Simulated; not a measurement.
# SmN, PBE with spin-orbit coupling: a self-consistent calculation at fixed positions

Program: an electronic-structure code (development build), plane waves with its own PAW datasets. The cell is a known structure type with other elements put in, then strained and with its atoms displaced. It was generated, and needn't be a real material.

## Input

Lengths are in Å, energies in eV and positions fractional. Keys for the starting density, mixing and convergence are left out.

```yaml
crystal:
  lattice:
    - [-0.044828, 2.467325, 2.475028]
    - [2.547716, -0.088646, 2.518846]
    - [2.497816, 2.461244, -0.038746]
  atoms:
    - { symbol: Sm, position: [0.017859, 0.99721, 0.964296], spin: 5, spin_axis: [0.71226, 0.70183, -0.01105] }
    - { symbol: "N", position: [0.519022, 0.492473, 0.487089] }
kpoints:
  mp_grid: { grid: [6, 6, 6], shift: [0.5, 0.0, 0.0] }
magnetization:
  noncollinear: true
  spin_orbit: true
scf:
  occupations: { method: fermi_dirac }
hamiltonian:
  pseudopotentials: { kind: paw_fr }
  xc: pbe
basis:
  ecutwfc: 420
```

## Result

- Free energy: -8639.4013 eV per cell, -4319.7006 eV per atom (its zero depends on the PAW datasets)
- Energy extrapolated to zero smearing: -8639.3011 eV per cell
- Valence electrons: 21
- k-points at the start of the run: 216
- Spin: spinor wavefunctions
- Total spin moment of the cell: about (0.9, 4.8, 0.8) μB

Electrons near each atom are the smooth valence density's integral over a sphere (radii in Å: Sm 1.40, N 1.02). The spheres may overlap, only waves up to 11 Å⁻¹ are summed, and the values aren't ionic charges. The spin moments are the program's own, under a smooth weight round each atom that overlaps its neighbours', so an atom can show some of a neighbour's spin and they needn't add up to the total.

| Atom | Electrons | Spin moment (x, y, z), μB |
|---|---|---|
| Sm 1 | 13.78 | 0.90, 4.71, 0.83 |
| N 2 | 4.75 | -0.04, -0.20, -0.03 |

Long-wave Fourier components of the smooth valence density, as the integral over the cell of the density times exp(-iG·r), in electrons:

| h k l | d, Å | Re | Im |
|---|---|---|---|
| 0 1 0 | 2.984 | 5.15 | -0.01 |
| 1 0 0 | 2.915 | 5.01 | -0.54 |
| 0 0 1 | 2.907 | 4.82 | 1.60 |
| 1 1 1 | 2.847 | 4.85 | 1.04 |
| 0 1 1 | 2.544 | 10.0 | 2.12 |
| 1 1 0 | 2.515 | 10.1 | -0.89 |
| 1 0 1 | 2.506 | 10.0 | 0.67 |
| 1 -1 0 | 1.820 | 5.81 | -0.82 |
| 0 1 -1 | 1.805 | 5.67 | -0.90 |
| 1 2 1 | 1.790 | 5.60 | 0.69 |
| 1 0 -1 | 1.788 | 5.38 | -1.65 |
| 1 1 2 | 1.753 | 5.14 | 1.48 |
| 2 1 1 | 1.747 | 5.33 | -0.10 |
| 0 2 1 | 1.552 | 1.74 | 0.56 |

This state isn't known to be the ground state. An open f shell has many self-consistent states, and a run often ends in a higher one.
